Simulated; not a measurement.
# Cu6Nb2S8, a composed functional: a self-consistent calculation at fixed positions

Program: an electronic-structure code (development build), plane waves with its own PAW datasets. The cell is a slab in vacuum. It was generated, and needn't be a real material.

## Input

Lengths are in Å, energies in eV and positions fractional. Keys for the starting density, mixing and convergence are left out.

```yaml
crystal:
  lattice:
    - [5.251905, 0.0, 0.0]
    - [0.040466, -7.715972, 0.0]
    - [0.0, 0.0, 22.91862144]
  atoms:
    - { symbol: Cu, position: [0.006873, 0.366359, 0.45562141] }
    - { symbol: Cu, position: [0.04975, 0.864677, 0.62629547] }
    - { symbol: Cu, position: [0.028099, 0.873453, 0.45654452] }
    - { symbol: Cu, position: [0.053308, 0.365397, 0.62912255] }
    - { symbol: Cu, position: [0.505745, 0.134786, 0.37657009] }
    - { symbol: Cu, position: [0.538366, 0.609705, 0.53812856] }
    - { symbol: Nb, position: [0.019526, 0.117493, 0.37103866] }
    - { symbol: Nb, position: [0.036994, 0.626714, 0.54012957] }
    - { symbol: S, position: [0.250495, 0.362578, 0.37087746] }
    - { symbol: S, position: [0.283313, 0.855149, 0.54120907] }
    - { symbol: S, position: [0.781019, 0.108939, 0.45643865] }
    - { symbol: S, position: [0.82217, 0.612631, 0.62017938] }
    - { symbol: S, position: [0.244966, 0.882578, 0.3778918] }
    - { symbol: S, position: [0.281266, 0.367944, 0.54245057] }
    - { symbol: S, position: [0.782905, 0.614053, 0.45698963] }
    - { symbol: S, position: [0.819966, 0.106954, 0.62874721] }
kpoints:
  mp_grid: { grid: [4, 3, 1], shift: [0.0, 0.0, 0.0] }
magnetization:
  spin_polarized: false
scf:
  occupations: { method: cold, width: 0.0113 }
  lower_state_search: "off"
hamiltonian:
  pseudopotentials: { kind: paw }
  xc: { exchange: { rpw86: 0.42, b88: 0.58 }, correlation: lyp }
efield:
  axis: 3
  dipole_correction: true
  amplitude: 0.196
basis:
  ecutwfc: 420
```

## Result

- Free energy: -56300.2282 eV per cell, -3518.7643 eV per atom (its zero depends on the PAW datasets)
- Energy extrapolated to zero smearing: -56300.2277 eV per cell
- Valence electrons: 188
- k-points at the start of the run: 7
- Spin: not polarised

Electrons near each atom are the smooth valence density's integral over a sphere (radii in Å: Cu 1.40, Nb 1.40, S 1.32). The spheres may overlap, only waves up to 11 Å⁻¹ are summed, and the values aren't ionic charges.

| Atom | Electrons |
|---|---|
| Cu 1 | 18.83 |
| Cu 2 | 18.66 |
| Cu 3 | 19.05 |
| Cu 4 | 18.51 |
| Cu 5 | 18.80 |
| Cu 6 | 18.94 |
| Nb 7 | 11.81 |
| Nb 8 | 12.10 |
| S 9 | 5.50 |
| S 10 | 5.60 |
| S 11 | 5.51 |
| S 12 | 5.67 |
| S 13 | 5.64 |
| S 14 | 5.44 |
| S 15 | 5.54 |
| S 16 | 5.16 |

Long-wave Fourier components of the smooth valence density, as its integral over the cell times exp(-iG·r), in electrons:

| h k l | d, Å | Re | Im |
|---|---|---|---|
| 0 0 1 | 22.919 | -155 | 1.84 |
| 0 0 2 | 11.459 | 76.8 | -1.08 |
| 0 1 0 | 7.716 | -0.56 | -2.06 |
| 0 0 3 | 7.639 | 1.76 | -3.31 |
| 0 1 1 | 7.313 | -14.1 | -24.1 |
| 0 1 -1 | 7.313 | 26.1 | 15.8 |
| 0 1 2 | 6.400 | 12.2 | 48.5 |
| 0 1 -2 | 6.400 | -48.9 | -12.4 |
| 0 0 4 | 5.730 | -41.3 | 9.78 |
| 0 1 3 | 5.429 | 0.85 | -57.4 |
| 0 1 -3 | 5.429 | 56.4 | -1.03 |
| 1 0 0 | 5.252 | 56.7 | -14.3 |
| 1 0 1 | 5.119 | -47.7 | 29.5 |
| 1 0 -1 | 5.119 | -44.3 | -8.70 |

This state isn't known to be the ground state.
